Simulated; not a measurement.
# Rh6Ge6Zr, PBE: a self-consistent calculation at fixed positions

Program: an electronic-structure code (development build), plane waves with its own PAW datasets. The cell is a known structure type with other elements put in, then strained and with its atoms displaced. It was generated, and needn't be a real material.

## Input

Lengths are in Å, energies in eV and positions fractional. Keys for the starting density, mixing and convergence are left out.

```yaml
crystal:
  lattice:
    - [2.598213, 4.490545, -0.046621]
    - [-2.545452, 4.460083, 0.026805]
    - [-0.115723, -0.018032, 8.106062]
  atoms:
    - { symbol: Rh, position: [0.523057, 0.475202, 0.248891] }
    - { symbol: Rh, position: [0.515539, 0.99341, 0.262] }
    - { symbol: Rh, position: [0.006218, 0.502694, 0.252887] }
    - { symbol: Rh, position: [0.989938, 0.52744, 0.740183] }
    - { symbol: Rh, position: [0.495955, 0.01162, 0.756131] }
    - { symbol: Rh, position: [0.522401, 0.500601, 0.754152] }
    - { symbol: Ge, position: [0.339506, 0.339837, 0.499942] }
    - { symbol: Ge, position: [0.650077, 0.658035, 0.501086] }
    - { symbol: Zr, position: [0.019696, 0.991743, 0.49299] }
    - { symbol: Ge, position: [0.984329, 0.995344, 0.171416] }
    - { symbol: Ge, position: [0.001598, 0.008312, 0.845712] }
    - { symbol: Ge, position: [0.338676, 0.33186, 0.999777] }
    - { symbol: Ge, position: [0.653509, 0.678405, 0.991734] }
kpoints:
  mp_grid: { grid: [4, 4, 3], shift: [0.5, 0.5, 0.0] }
magnetization:
  spin_polarized: false
scf:
  occupations: { method: fermi_dirac }
  lower_state_search: "off"
hamiltonian:
  pseudopotentials: { kind: paw }
  xc: pbe
basis:
  ecutwfc: 420
```

## Result

- Free energy: -68375.6607 eV per cell, -5259.6662 eV per atom (its zero depends on the PAW datasets)
- Energy extrapolated to zero smearing: -68375.5825 eV per cell
- Valence electrons: 198
- k-points at the start of the run: 24
- Spin: not polarised

Electrons near each atom are the smooth valence density's integral over a sphere (radii in Å: Rh 1.40, Ge 1.40, Zr 1.40). The spheres may overlap, only waves up to 11 Å⁻¹ are summed, and the values aren't ionic charges.

| Atom | Electrons |
|---|---|
| Rh 1 | 16.81 |
| Rh 2 | 16.81 |
| Rh 3 | 16.74 |
| Rh 4 | 16.76 |
| Rh 5 | 16.81 |
| Rh 6 | 16.83 |
| Ge 7 | 13.48 |
| Ge 8 | 13.55 |
| Zr 9 | 10.05 |
| Ge 10 | 13.20 |
| Ge 11 | 13.08 |
| Ge 12 | 13.24 |
| Ge 13 | 13.33 |

Long-wave Fourier components of the smooth valence density, as its integral over the cell times exp(-iG·r), in electrons:

| h k l | d, Å | Re | Im |
|---|---|---|---|
| 0 0 1 | 8.104 | 1.61 | -0.43 |
| 1 0 0 | 4.481 | -21.2 | 4.46 |
| 1 1 0 | 4.475 | -16.2 | 1.72 |
| 0 1 0 | 4.436 | -18.6 | 0.52 |
| 0 0 2 | 4.052 | -35.9 | 5.20 |
| 1 0 -1 | 3.967 | 2.29 | 2.86 |
| 0 1 1 | 3.929 | 3.26 | -1.63 |
| 1 1 -1 | 3.924 | -0.10 | 2.41 |
| 1 1 1 | 3.910 | 7.43 | -0.23 |
| 1 0 1 | 3.877 | 3.92 | -0.01 |
| 0 1 -1 | 3.855 | 7.99 | 0.79 |
| 1 0 -2 | 3.046 | -3.30 | -3.20 |
| 0 1 2 | 3.026 | -0.92 | 4.57 |
| 1 1 -2 | 3.010 | -1.02 | -2.46 |

This state isn't known to be the ground state.
